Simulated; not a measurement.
# CH4, a composed functional: a self-consistent calculation at fixed positions

Program: an electronic-structure code (development build), plane waves with its own PAW datasets. The system is an isolated atom, molecule or cluster in a periodic box.

## Input

Lengths are in Å, energies in eV and positions fractional. Keys for the starting density, mixing and convergence are left out.

```yaml
crystal:
  lattice:
    - [8.785843, 0.0, 0.0]
    - [0.0, 8.904499, 0.0]
    - [0.0, 0.0, 8.91144]
  atoms:
    - { symbol: C, position: [0.497710507, 0.5144237, 0.520933318] }
    - { symbol: H, position: [0.449242235, 0.407172544, 0.525795192] }
    - { symbol: H, position: [0.412671561, 0.592827456, 0.553932271] }
    - { symbol: H, position: [0.536825002, 0.541011841, 0.40685542] }
    - { symbol: H, position: [0.587328439, 0.519286401, 0.59314458] }
kpoints:
  mp_grid: { grid: [1, 1, 1], shift: [0, 0, 0] }
magnetization:
  spin_polarized: false
scf:
  occupations: { method: fixed }
hamiltonian:
  pseudopotentials: { kind: paw }
  xc: { preset: r2scan0, exx: 0.31 }
basis:
  ecutwfc: 500
```

## Result

- Free energy: -316.4739 eV per cell, -63.2948 eV per atom (its zero depends on the PAW datasets)
- Valence electrons: 8
- k-points at the start of the run: 1
- Spin: not polarised

Electrons near each atom are the smooth valence density's integral over a sphere (radii in Å: C 1.06, H 0.66). The spheres may overlap, only waves up to 11 Å⁻¹ are summed, and the values aren't ionic charges.

| Atom | Electrons |
|---|---|
| C 1 | 4.76 |
| H 2 | 0.93 |
| H 3 | 0.91 |
| H 4 | 0.86 |
| H 5 | 0.97 |

Long-wave Fourier components of the smooth valence density, as its integral over the cell times exp(-iG·r), in electrons:

| h k l | d, Å | Re | Im |
|---|---|---|---|
| 0 0 1 | 8.911 | -7.18 | 0.96 |
| 0 1 0 | 8.905 | -7.22 | 0.70 |
| 1 0 0 | 8.786 | -7.23 | -0.13 |
| 0 1 1 | 6.299 | 6.42 | -1.44 |
| 0 1 -1 | 6.299 | 6.55 | 0.26 |
| 1 0 1 | 6.256 | 6.56 | -0.61 |
| 1 0 -1 | 6.256 | 6.44 | 1.00 |
| 1 1 0 | 6.254 | 6.54 | -0.57 |
| 1 -1 0 | 6.254 | 6.54 | 0.62 |
| 1 1 1 | 5.119 | -5.87 | 1.17 |
| 1 1 -1 | 5.119 | -5.90 | -0.36 |
| 1 -1 1 | 5.119 | -5.94 | 0.07 |
| 1 -1 -1 | 5.119 | -5.81 | -1.26 |
| 0 0 2 | 4.456 | 5.17 | -1.58 |

This state isn't known to be the ground state.
